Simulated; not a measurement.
# AgHgLi4Pb2, a composed functional: a self-consistent calculation at fixed positions

Program: an electronic-structure code (development build), plane waves with its own PAW datasets. The cell is a crystal's, with a point defect. It was generated, and needn't be a real material.

## Input

Lengths are in Å, energies in eV and positions fractional. Keys for the starting density, mixing and convergence are left out.

```yaml
crystal:
  lattice:
    - [-3.391085, 6.71966, 3.244666]
    - [3.361247, -0.058303, 3.331434]
    - [3.348648, 3.361463, -0.045703]
  atoms:
    - { symbol: Ag, position: [0.379355, 0.09879, 0.803187] }
    - { symbol: Hg, position: [0.897548, 0.662776, 0.724882] }
    - { symbol: Li, position: [0.123436, 0.333251, 0.260221] }
    - { symbol: Li, position: [0.653185, 0.872491, 0.276068] }
    - { symbol: Pb, position: [0.996976, 0.984504, 0.038333] }
    - { symbol: Pb, position: [0.517022, 0.546887, 0.988437] }
    - { symbol: Li, position: [0.283345, 0.806202, 0.451833] }
    - { symbol: Li, position: [0.751118, 0.252053, 0.535915] }
kpoints:
  mp_grid: { grid: [3, 5, 5], shift: [0.5, 0.5, 0.5] }
magnetization:
  spin_polarized: false
scf:
  occupations: { method: fermi_dirac, width: 0.1179 }
  lower_state_search: "off"
hamiltonian:
  pseudopotentials: { kind: paw }
  xc: { exchange: { rpw86: 0.65, slater: 0.35 }, correlation: vwn5 }
basis:
  ecutwfc: 420
```

## Result

- Free energy: -46099.2899 eV per cell, -5762.4112 eV per atom (its zero depends on the PAW datasets)
- Energy extrapolated to zero smearing: -46099.2477 eV per cell
- Valence electrons: 79
- k-points at the start of the run: 38
- Spin: not polarised

Electrons near each atom are the smooth valence density's integral over a sphere (radii in Å: Ag 1.40, Hg 1.40, Li 1.40, Pb 1.40). The spheres may overlap, only waves up to 11 Å⁻¹ are summed, and the values aren't ionic charges.

| Atom | Electrons |
|---|---|
| Ag 1 | 18.14 |
| Hg 2 | 18.77 |
| Li 3 | 2.64 |
| Li 4 | 2.72 |
| Pb 5 | 12.27 |
| Pb 6 | 12.20 |
| Li 7 | 2.63 |
| Li 8 | 2.60 |

Long-wave Fourier components of the smooth valence density, as its integral over the cell times exp(-iG·r), in electrons:

| h k l | d, Å | Re | Im |
|---|---|---|---|
| 1 0 0 | 7.705 | 1.74 | 0.83 |
| 1 0 1 | 4.085 | -5.38 | -5.37 |
| 0 1 0 | 4.057 | 5.83 | 7.60 |
| 0 1 1 | 4.033 | 0.71 | -1.09 |
| 1 -1 0 | 3.920 | 14.2 | -24.7 |
| 0 0 1 | 3.900 | 16.6 | 22.8 |
| 2 0 0 | 3.853 | 18.8 | 24.1 |
| 1 1 1 | 3.830 | 8.18 | -28.0 |
| 2 0 1 | 3.374 | -9.45 | 4.40 |
| 1 -1 -1 | 3.362 | -10.5 | 1.83 |
| 1 1 0 | 3.332 | -10.3 | -0.45 |
| 2 -1 0 | 3.114 | 1.74 | 0.58 |
| 1 0 -1 | 3.083 | -4.36 | -2.14 |
| 2 1 1 | 3.035 | -1.36 | 2.59 |

This state isn't known to be the ground state.
